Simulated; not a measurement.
# Ru4Er4Ge4, a composed functional: a self-consistent calculation at fixed positions

Program: an electronic-structure code (development build), plane waves with its own PAW datasets. The cell is strained, with displaced atoms. It was generated, and needn't be a real material.

## Input

Lengths are in Å, energies in eV and positions fractional. Keys for the starting density, mixing and convergence are left out.

```yaml
crystal:
  lattice:
    - [6.812686, -0.091275, 0.089318]
    - [-0.056897, 4.414576, -0.071584]
    - [0.093409, -0.120097, 7.186762]
  atoms:
    - { symbol: Ru, position: [0.347841, 0.257114, 0.451376] }
    - { symbol: Ru, position: [0.176782, 0.767529, 0.948923] }
    - { symbol: Ru, position: [0.868528, 0.27716, 0.073124] }
    - { symbol: Ru, position: [0.632127, 0.776298, 0.561134] }
    - { symbol: Er, position: [0.002675, 0.2494, 0.717261] }
    - { symbol: Er, position: [0.50511, 0.754143, 0.170818] }
    - { symbol: Er, position: [0.519128, 0.267966, 0.803763] }
    - { symbol: Er, position: [0.971901, 0.772627, 0.283481] }
    - { symbol: Ge, position: [0.169173, 0.26046, 0.132267] }
    - { symbol: Ge, position: [0.295415, 0.758988, 0.634503] }
    - { symbol: Ge, position: [0.715166, 0.224168, 0.391095] }
    - { symbol: Ge, position: [0.790902, 0.789457, 0.896074] }
kpoints:
  mp_grid: { grid: [3, 4, 3], shift: [0.0, 0.5, 0.0] }
magnetization:
  spin_polarized: false
scf:
  occupations: { method: gaussian, width: 0.0705 }
  lower_state_search: "off"
hamiltonian:
  pseudopotentials: { kind: paw }
  xc: { exchange: { slater: 0.21, rpbe: 0.79 }, correlation: pbe }
basis:
  ecutwfc: 420
```

## Result

- Free energy: -88626.8351 eV per cell, -7385.5696 eV per atom (its zero depends on the PAW datasets)
- Energy extrapolated to zero smearing: -88626.6929 eV per cell
- Valence electrons: 208
- k-points at the start of the run: 18
- Spin: not polarised

Electrons near each atom are the smooth valence density's integral over a sphere (radii in Å: Ru 1.40, Er 1.40, Ge 1.40). The spheres may overlap, only waves up to 11 Å⁻¹ are summed, and the values aren't ionic charges.

| Atom | Electrons |
|---|---|
| Ru 1 | 15.22 |
| Ru 2 | 15.37 |
| Ru 3 | 15.71 |
| Ru 4 | 15.31 |
| Er 5 | 20.19 |
| Er 6 | 20.16 |
| Er 7 | 20.18 |
| Er 8 | 20.29 |
| Ge 9 | 13.72 |
| Ge 10 | 13.43 |
| Ge 11 | 13.33 |
| Ge 12 | 13.26 |

Long-wave Fourier components of the smooth valence density, as its integral over the cell times exp(-iG·r), in electrons:

| h k l | d, Å | Re | Im |
|---|---|---|---|
| 0 0 1 | 7.182 | 7.83 | 0.34 |
| 1 0 0 | 6.809 | 1.09 | 4.17 |
| 1 0 1 | 5.005 | 21.7 | -7.50 |
| 1 0 -1 | 4.880 | 12.9 | 7.13 |
| 0 1 0 | 4.412 | 6.45 | -0.29 |
| 0 1 -1 | 3.815 | -19.6 | 6.51 |
| 1 -1 0 | 3.747 | 1.50 | 11.4 |
| 0 1 1 | 3.706 | 13.6 | 4.96 |
| 1 1 0 | 3.660 | 2.11 | -3.77 |
| 0 0 2 | 3.591 | -15.4 | -7.34 |
| 2 0 0 | 3.405 | 16.8 | -0.74 |
| 1 -1 1 | 3.380 | -3.47 | -2.67 |
| 1 1 -1 | 3.279 | 4.62 | -13.6 |
| 1 -1 -1 | 3.267 | -3.68 | 7.04 |

This state isn't known to be the ground state.
